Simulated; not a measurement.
# Os4Ga8, PBE: a self-consistent calculation at fixed positions

Program: an electronic-structure code (development build), plane waves with its own PAW datasets. The cell is strained, with displaced atoms. It was generated, and needn't be a real material.

## Input

Lengths are in Å, energies in eV and positions fractional. Keys for the starting density, mixing and convergence are left out.

```yaml
crystal:
  lattice:
    - [-4.074663, 4.690225, 4.32186]
    - [-0.000812, -2.346932, 4.323068]
    - [4.076198, 2.347079, -0.000685]
  atoms:
    - { symbol: Os, position: [0.007528, 0.996627, 0.987548] }
    - { symbol: Os, position: [0.494282, 0.499519, 0.499947] }
    - { symbol: Os, position: [0.120723, 0.37917, 0.630114] }
    - { symbol: Os, position: [0.628099, 0.877526, 0.123953] }
    - { symbol: Ga, position: [0.333655, 0.66675, 0.997371] }
    - { symbol: Ga, position: [0.84094, 0.16148, 0.499939] }
    - { symbol: Ga, position: [0.159637, 0.841138, 0.500052] }
    - { symbol: Ga, position: [0.668154, 0.333626, 0.012188] }
    - { symbol: Ga, position: [0.29635, 0.208315, 0.133301] }
    - { symbol: Ga, position: [0.784996, 0.713784, 0.63248] }
    - { symbol: Ga, position: [0.458987, 0.037391, 0.626831] }
    - { symbol: Ga, position: [0.959753, 0.537786, 0.128818] }
kpoints:
  mp_grid: { grid: [3, 4, 4], shift: [0.5, 0.0, 0.0] }
magnetization:
  spin_polarized: false
scf:
  occupations: { method: fermi_dirac }
  lower_state_search: "off"
hamiltonian:
  pseudopotentials: { kind: paw }
  xc: pbe
basis:
  ecutwfc: 420
```

## Result

- Free energy: -75803.5965 eV per cell, -6316.9664 eV per atom (its zero depends on the PAW datasets)
- Energy extrapolated to zero smearing: -75803.5940 eV per cell
- Valence electrons: 168
- k-points at the start of the run: 26
- Spin: not polarised

Electrons near each atom are the smooth valence density's integral over a sphere (radii in Å: Os 1.40, Ga 1.40). The spheres may overlap, only waves up to 11 Å⁻¹ are summed, and the values aren't ionic charges.

| Atom | Electrons |
|---|---|
| Os 1 | 15.08 |
| Os 2 | 15.05 |
| Os 3 | 15.06 |
| Os 4 | 15.07 |
| Ga 5 | 12.59 |
| Ga 6 | 12.61 |
| Ga 7 | 12.64 |
| Ga 8 | 12.57 |
| Ga 9 | 12.63 |
| Ga 10 | 12.59 |
| Ga 11 | 12.59 |
| Ga 12 | 12.58 |

Long-wave Fourier components of the smooth valence density, as its integral over the cell times exp(-iG·r), in electrons:

| h k l | d, Å | Re | Im |
|---|---|---|---|
| 1 0 0 | 7.357 | 0.68 | -0.54 |
| 0 1 0 | 4.703 | 1.02 | 0.36 |
| 0 0 1 | 4.538 | 0.13 | 0.53 |
| 1 1 0 | 4.323 | 0.00 | 0.04 |
| 1 0 -1 | 4.076 | -0.88 | -0.96 |
| 0 1 -1 | 3.681 | 2.78 | 0.77 |
| 1 0 1 | 3.680 | 1.36 | 3.16 |
| 1 -1 0 | 3.679 | 2.53 | 2.30 |
| 2 0 0 | 3.679 | 3.37 | -2.27 |
| 1 1 -1 | 3.645 | -0.86 | -0.13 |
| 2 1 0 | 3.182 | 1.32 | -2.19 |
| 2 0 -1 | 3.032 | -2.27 | -2.13 |
| 1 -1 1 | 3.025 | -2.98 | -0.05 |
| 2 1 -1 | 2.966 | -1.76 | -1.48 |

This state isn't known to be the ground state.
